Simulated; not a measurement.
# HfAu, r2SCAN: a self-consistent calculation at fixed positions

Program: an electronic-structure code (development build), plane waves with its own PAW datasets. The cell is a crystal's, with a point defect. It was generated, and needn't be a real material.

## Input

Lengths are in Å, energies in eV and positions fractional. Keys for the starting density, mixing and convergence are left out.

```yaml
crystal:
  lattice:
    - [7.2e-05, 3.316487, 4.4e-05]
    - [3.316461, 7.2e-05, 0.002109]
    - [1.654479, 1.6582, -5.959485]
  atoms:
    - { symbol: Hf, position: [0.635874, 0.651135, 0.693434] }
    - { symbol: Au, position: [0.070512, 0.957987, 0.982217] }
kpoints:
  mp_grid: { grid: [6, 6, 3], shift: [0.0, 0.0, 0.0] }
magnetization:
  spin_polarized: false
scf:
  occupations: { method: gaussian, width: 0.2188 }
  lower_state_search: "off"
hamiltonian:
  pseudopotentials: { kind: paw }
  xc: r2scan
basis:
  ecutwfc: 500
```

## Result

- Free energy: -28894.9354 eV per cell, -14447.4677 eV per atom (its zero depends on the PAW datasets)
- Energy extrapolated to zero smearing: -28894.8947 eV per cell
- Valence electrons: 45
- k-points at the start of the run: 56
- Spin: not polarised

Electrons near each atom are the smooth valence density's integral over a sphere (radii in Å: Hf 1.40, Au 1.40). The spheres may overlap, only waves up to 11 Å⁻¹ are summed, and the values aren't ionic charges.

| Atom | Electrons |
|---|---|
| Hf 1 | 23.72 |
| Au 2 | 17.83 |

Long-wave Fourier components of the smooth valence density, as its integral over the cell times exp(-iG·r), in electrons:

| h k l | d, Å | Re | Im |
|---|---|---|---|
| 0 0 1 | 5.961 | 8.60 | 23.4 |
| 0 1 0 | 3.196 | 1.45 | 17.7 |
| 1 0 0 | 3.195 | -0.68 | 8.02 |
| 1 0 1 | 3.195 | 3.06 | -19.7 |
| 0 1 1 | 3.194 | 1.39 | -10.2 |
| 0 0 2 | 2.980 | -1.94 | -8.57 |
| 0 1 -1 | 2.548 | 24.7 | 5.55 |
| 1 0 -1 | 2.546 | 22.8 | 0.19 |
| 1 0 2 | 2.546 | 25.0 | -4.34 |
| 0 1 2 | 2.545 | 23.7 | 1.02 |
| 1 1 1 | 2.345 | 23.0 | 1.14 |
| 1 -1 0 | 2.345 | 20.9 | -4.45 |
| 1 1 0 | 2.183 | 4.86 | -14.4 |
| 1 -1 1 | 2.183 | 0.85 | 7.49 |

This state isn't known to be the ground state.
